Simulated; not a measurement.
# O3ClK, PBE: a self-consistent calculation at fixed positions

Program: an electronic-structure code (development build), plane waves with its own PAW datasets. The cell is strained, with displaced atoms. It was generated, and needn't be a real material.

## Input

Lengths are in Å, energies in eV and positions fractional. Keys for the starting density, mixing and convergence are left out.

```yaml
crystal:
  lattice:
    - [4.236014, 0.079572, 0.036126]
    - [0.433758, 4.495806, 0.039701]
    - [0.39648, 0.389865, 4.344589]
  atoms:
    - { symbol: O, position: [0.62264, 0.64098, 0.115782] }
    - { symbol: O, position: [0.135394, 0.616798, 0.607817] }
    - { symbol: O, position: [0.623037, 0.138378, 0.624245] }
    - { symbol: Cl, position: [0.49337, 0.498575, 0.496022] }
    - { symbol: K, position: [0.995448, 0.00221, 0.001077] }
kpoints:
  mp_grid: { grid: [4, 4, 4], shift: [0.5, 0.5, 0.0] }
magnetization:
  spin_polarized: false
scf:
  occupations: { method: fermi_dirac }
  lower_state_search: "off"
hamiltonian:
  pseudopotentials: { kind: paw }
  xc: pbe
basis:
  ecutwfc: 420
```

## Result

- Free energy: -4313.2211 eV per cell, -862.6442 eV per atom (its zero depends on the PAW datasets)
- Energy extrapolated to zero smearing: -4313.2185 eV per cell
- Valence electrons: 34
- k-points at the start of the run: 32
- Spin: not polarised

Electrons near each atom are the smooth valence density's integral over a sphere (radii in Å: O 0.95, Cl 1.28, K 1.40). The spheres may overlap, only waves up to 11 Å⁻¹ are summed, and the values aren't ionic charges.

| Atom | Electrons |
|---|---|
| O 1 | 5.50 |
| O 2 | 5.65 |
| O 3 | 5.55 |
| Cl 4 | 7.12 |
| K 5 | 7.91 |

Long-wave Fourier components of the smooth valence density, as the integral over the cell of the density times exp(-iG·r), in electrons:

| h k l | d, Å | Re | Im |
|---|---|---|---|
| 0 1 0 | 4.466 | -1.96 | 3.52 |
| 0 0 1 | 4.338 | -1.95 | 3.36 |
| 1 0 0 | 4.192 | -2.14 | 3.43 |
| 0 1 1 | 3.272 | 10.3 | 4.56 |
| 1 1 0 | 3.231 | 8.89 | 4.66 |
| 1 0 1 | 3.159 | 8.26 | 4.68 |
| 0 1 -1 | 2.973 | 3.66 | 0.76 |
| 1 -1 0 | 2.908 | 3.53 | 0.86 |
| 1 0 -1 | 2.888 | 3.54 | 1.16 |
| 1 1 1 | 2.782 | -6.75 | -8.84 |
| 1 1 -1 | 2.435 | 8.76 | -8.74 |
| 1 -1 -1 | 2.415 | 9.72 | 7.72 |
| 1 -1 1 | 2.415 | 10.3 | -7.09 |
| 0 2 0 | 2.233 | 4.53 | -10.3 |

This state isn't known to be the ground state.
